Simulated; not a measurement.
# Bi2Hg2O6, PBE: a self-consistent calculation at fixed positions

Program: an electronic-structure code (development build), plane waves with its own PAW datasets. The cell is a known structure type with other elements put in, then strained and with its atoms displaced. It was generated, and needn't be a real material.

## Input

Lengths are in Å, energies in eV and positions fractional. Keys for the starting density, mixing and convergence are left out.

```yaml
crystal:
  lattice:
    - [6.324783, -0.011768, 0.018613]
    - [-3.172583, 5.298867, 0.031893]
    - [-3.150348, 1.809676, 4.987225]
  atoms:
    - { symbol: Bi, position: [0.99518, 0.013876, 0.003037] }
    - { symbol: Bi, position: [0.490286, 0.498838, 0.497085] }
    - { symbol: Hg, position: [0.211128, 0.78049, 0.670622] }
    - { symbol: Hg, position: [0.736835, 0.311152, 0.166976] }
    - { symbol: O, position: [0.413961, 0.054145, 0.887565] }
    - { symbol: O, position: [0.936183, 0.469153, 0.870481] }
    - { symbol: O, position: [0.542156, 0.585105, 0.88309] }
    - { symbol: O, position: [0.435958, 0.10893, 0.369442] }
    - { symbol: O, position: [0.020287, 0.582352, 0.378613] }
    - { symbol: O, position: [0.910595, 0.963934, 0.362486] }
kpoints:
  mp_grid: { grid: [4, 4, 4], shift: [0.0, 0.0, 0.5] }
magnetization:
  spin_polarized: false
scf:
  occupations: { method: fermi_dirac }
  lower_state_search: "off"
hamiltonian:
  pseudopotentials: { kind: paw }
  xc: pbe
basis:
  ecutwfc: 420
```

## Result

- Free energy: -55812.9643 eV per cell, -5581.2964 eV per atom (its zero depends on the PAW datasets)
- Energy extrapolated to zero smearing: -55812.9199 eV per cell
- Valence electrons: 106
- k-points at the start of the run: 32
- Spin: not polarised

Electrons near each atom are the smooth valence density's integral over a sphere (radii in Å: Bi 1.40, Hg 1.40, O 0.95). The spheres may overlap, only waves up to 11 Å⁻¹ are summed, and the values aren't ionic charges.

| Atom | Electrons |
|---|---|
| Bi 1 | 12.42 |
| Bi 2 | 12.36 |
| Hg 3 | 18.68 |
| Hg 4 | 18.67 |
| O 5 | 5.47 |
| O 6 | 5.51 |
| O 7 | 5.51 |
| O 8 | 5.46 |
| O 9 | 5.54 |
| O 10 | 5.50 |

Long-wave Fourier components of the smooth valence density, as its integral over the cell times exp(-iG·r), in electrons:

| h k l | d, Å | Re | Im |
|---|---|---|---|
| 1 0 0 | 5.117 | 2.73 | 0.92 |
| 1 -1 -1 | 5.115 | 0.72 | 3.07 |
| 0 0 1 | 4.982 | 1.09 | -0.98 |
| 0 1 0 | 4.965 | -3.13 | 0.21 |
| 1 -1 0 | 4.391 | -13.1 | -20.6 |
| 1 0 -1 | 4.360 | -15.1 | 18.3 |
| 0 1 1 | 4.351 | -15.1 | -15.5 |
| 2 -1 -1 | 3.162 | 33.2 | 6.61 |
| 1 0 1 | 3.096 | 29.2 | 11.5 |
| 1 -2 -1 | 3.086 | 29.9 | 8.06 |
| 1 -1 -2 | 3.084 | 29.4 | -7.75 |
| 1 1 0 | 3.076 | 30.9 | -2.51 |
| 0 1 -1 | 3.030 | 27.8 | -12.6 |
| 2 -1 0 | 2.677 | -9.17 | 7.24 |

This state isn't known to be the ground state.
